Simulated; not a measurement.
# NaBa2ReO6, r2SCAN: a self-consistent calculation at fixed positions

Program: an electronic-structure code (development build), plane waves with its own PAW datasets. The cell is a slab in vacuum. It was generated, and needn't be a real material.

## Input

Lengths are in Å, energies in eV and positions fractional. Keys for the starting density, mixing and convergence are left out.

```yaml
crystal:
  lattice:
    - [5.843746, 0.0, 0.0]
    - [2.880109, -5.116165, 0.0]
    - [0.0, 0.0, 15.727876]
  atoms:
    - { symbol: Na, position: [0.68583, 0.702504, 0.194954] }
    - { symbol: Ba, position: [0.376795, 0.365285, 0.10582] }
    - { symbol: Ba, position: [0.028687, 0.019685, 0.262991] }
    - { symbol: Re, position: [0.086437, 0.030537, 0.035464] }
    - { symbol: O, position: [0.536891, 0.502085, 0.268751] }
    - { symbol: O, position: [0.360812, 0.868321, 0.102947] }
    - { symbol: O, position: [0.899323, 0.859085, 0.111705] }
    - { symbol: O, position: [0.090478, 0.467562, 0.267401] }
    - { symbol: O, position: [0.903713, 0.32786, 0.113099] }
    - { symbol: O, position: [0.553007, 0.035641, 0.260563] }
kpoints:
  mp_grid: { grid: [4, 4, 1], shift: [0.5, 0.0, 0.0] }
magnetization:
  spin_polarized: false
scf:
  occupations: { method: fermi_dirac }
  lower_state_search: "off"
hamiltonian:
  pseudopotentials: { kind: paw }
  xc: r2scan
basis:
  ecutwfc: 500
```

## Result

- Free energy: -27701.2832 eV per cell, -2770.1283 eV per atom (its zero depends on the PAW datasets)
- Energy extrapolated to zero smearing: -27701.0761 eV per cell
- Valence electrons: 80
- k-points at the start of the run: 8
- Spin: not polarised

Electrons near each atom are the smooth valence density's integral over a sphere (radii in Å: Na 1.40, Ba 1.40, Re 1.40, O 0.95). The spheres may overlap, only waves up to 11 Å⁻¹ are summed, and the values aren't ionic charges.

| Atom | Electrons |
|---|---|
| Na 1 | 8.84 |
| Ba 2 | 7.32 |
| Ba 3 | 7.31 |
| Re 4 | 13.90 |
| O 5 | 5.34 |
| O 6 | 5.73 |
| O 7 | 5.50 |
| O 8 | 5.32 |
| O 9 | 5.58 |
| O 10 | 5.37 |

Long-wave Fourier components of the smooth valence density, as its integral over the cell times exp(-iG·r), in electrons:

| h k l | d, Å | Re | Im |
|---|---|---|---|
| 0 0 1 | 15.728 | 35.8 | -56.1 |
| 0 0 2 | 7.864 | -14.6 | -31.5 |
| 0 0 3 | 5.243 | -1.70 | -1.62 |
| 0 1 0 | 5.116 | 10.3 | 0.85 |
| 1 0 0 | 5.092 | 8.21 | -2.14 |
| 1 1 0 | 5.057 | 5.36 | -10.2 |
| 0 1 1 | 4.865 | 13.7 | -1.35 |
| 0 1 -1 | 4.865 | 8.49 | 1.02 |
| 1 0 1 | 4.845 | 12.6 | -5.46 |
| 1 0 -1 | 4.845 | 5.79 | -4.70 |
| 1 1 1 | 4.814 | 2.91 | -7.23 |
| 1 1 -1 | 4.814 | 11.0 | -10.2 |
| 0 1 2 | 4.288 | 14.4 | -9.03 |
| 0 1 -2 | 4.288 | 7.75 | 0.24 |

This state isn't known to be the ground state.
